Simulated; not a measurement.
# Al2F10Ca2, a composed functional: a self-consistent calculation at fixed positions

Program: an electronic-structure code (development build), plane waves with its own PAW datasets. The cell is a known structure type with other elements put in, at an estimated volume. It was generated, and needn't be a real material.

## Input

Lengths are in Å, energies in eV and positions fractional. Keys for the starting density, mixing and convergence are left out.

```yaml
crystal:
  lattice:
    - [-10.112461, 0.0, 0.0]
    - [0.0, 0.0, 3.794823]
    - [0.0, 5.220531, 1.897411]
  atoms:
    - { symbol: Al, position: [0.75, 0.818, 0.408] }
    - { symbol: Al, position: [0.25, 0.226, 0.592] }
    - { symbol: F, position: [0.885, 0.721, 0.658] }
    - { symbol: F, position: [0.115, 0.379, 0.342] }
    - { symbol: F, position: [0.615, 0.721, 0.658] }
    - { symbol: F, position: [0.385, 0.379, 0.342] }
    - { symbol: F, position: [0.75, 0.286, 0.392] }
    - { symbol: F, position: [0.25, 0.678, 0.608] }
    - { symbol: F, position: [0.888, 0.938, 0.124] }
    - { symbol: F, position: [0.112, 0.062, 0.876] }
    - { symbol: F, position: [0.612, 0.938, 0.124] }
    - { symbol: F, position: [0.388, 0.062, 0.876] }
    - { symbol: Ca, position: [0.0, 0.499, 0.0] }
    - { symbol: Ca, position: [0.5, 0.499, 0.0] }
kpoints:
  mp_grid: { grid: [2, 5, 4], shift: [0.5, 0.0, 0.5] }
magnetization:
  spin_polarized: false
scf:
  occupations: { method: fermi_dirac }
  lower_state_search: "off"
hamiltonian:
  pseudopotentials: { kind: paw }
  xc: { exchange: { rpbe: 0.8, slater: 0.2 }, correlation: lyp }
total_charge: 1
basis:
  ecutwfc: 420
```

## Result

- Free energy: -12769.3417 eV per cell, -912.0958 eV per atom (its zero depends on the PAW datasets)
- Energy extrapolated to zero smearing: -12769.1916 eV per cell
- Valence electrons: 95
- k-points at the start of the run: 10
- Spin: not polarised

Electrons near each atom are the smooth valence density's integral over a sphere (radii in Å: Al 1.40, F 0.96, Ca 1.40). The spheres may overlap, only waves up to 11 Å⁻¹ are summed, and the values aren't ionic charges.

| Atom | Electrons |
|---|---|
| Al 1 | 3.15 |
| Al 2 | 3.15 |
| F 3 | 6.67 |
| F 4 | 6.67 |
| F 5 | 6.67 |
| F 6 | 6.67 |
| F 7 | 6.76 |
| F 8 | 6.76 |
| F 9 | 6.68 |
| F 10 | 6.68 |
| F 11 | 6.68 |
| F 12 | 6.68 |
| Ca 13 | 8.59 |
| Ca 14 | 8.59 |

Long-wave Fourier components of the smooth valence density, as its integral over the cell times exp(-iG·r), in electrons:

| h k l | d, Å | Re | Im |
|---|---|---|---|
| 0 0 1 | 5.221 | 7.29 | 0.00 |
| 2 0 0 | 5.056 | 7.18 | 0.00 |
| 1 0 1 | 4.639 | 6.60 | 0.00 |
| 1 0 -1 | 4.639 | -6.60 | 0.00 |
| 2 0 1 | 3.632 | 24.4 | 0.00 |
| 2 0 -1 | 3.632 | 24.4 | 0.00 |
| 0 1 0 | 3.567 | -5.00 | 2.89 |
| 0 1 1 | 3.567 | -5.00 | 2.89 |
| 1 1 0 | 3.364 | -8.62 | 5.63 |
| 1 1 1 | 3.364 | 8.62 | -5.63 |
| 1 -1 0 | 3.364 | 8.62 | 5.63 |
| 1 -1 -1 | 3.364 | -8.62 | -5.63 |
| 2 1 0 | 2.914 | -5.59 | 0.78 |
| 2 1 1 | 2.914 | -5.59 | 0.78 |

This state isn't known to be the ground state.
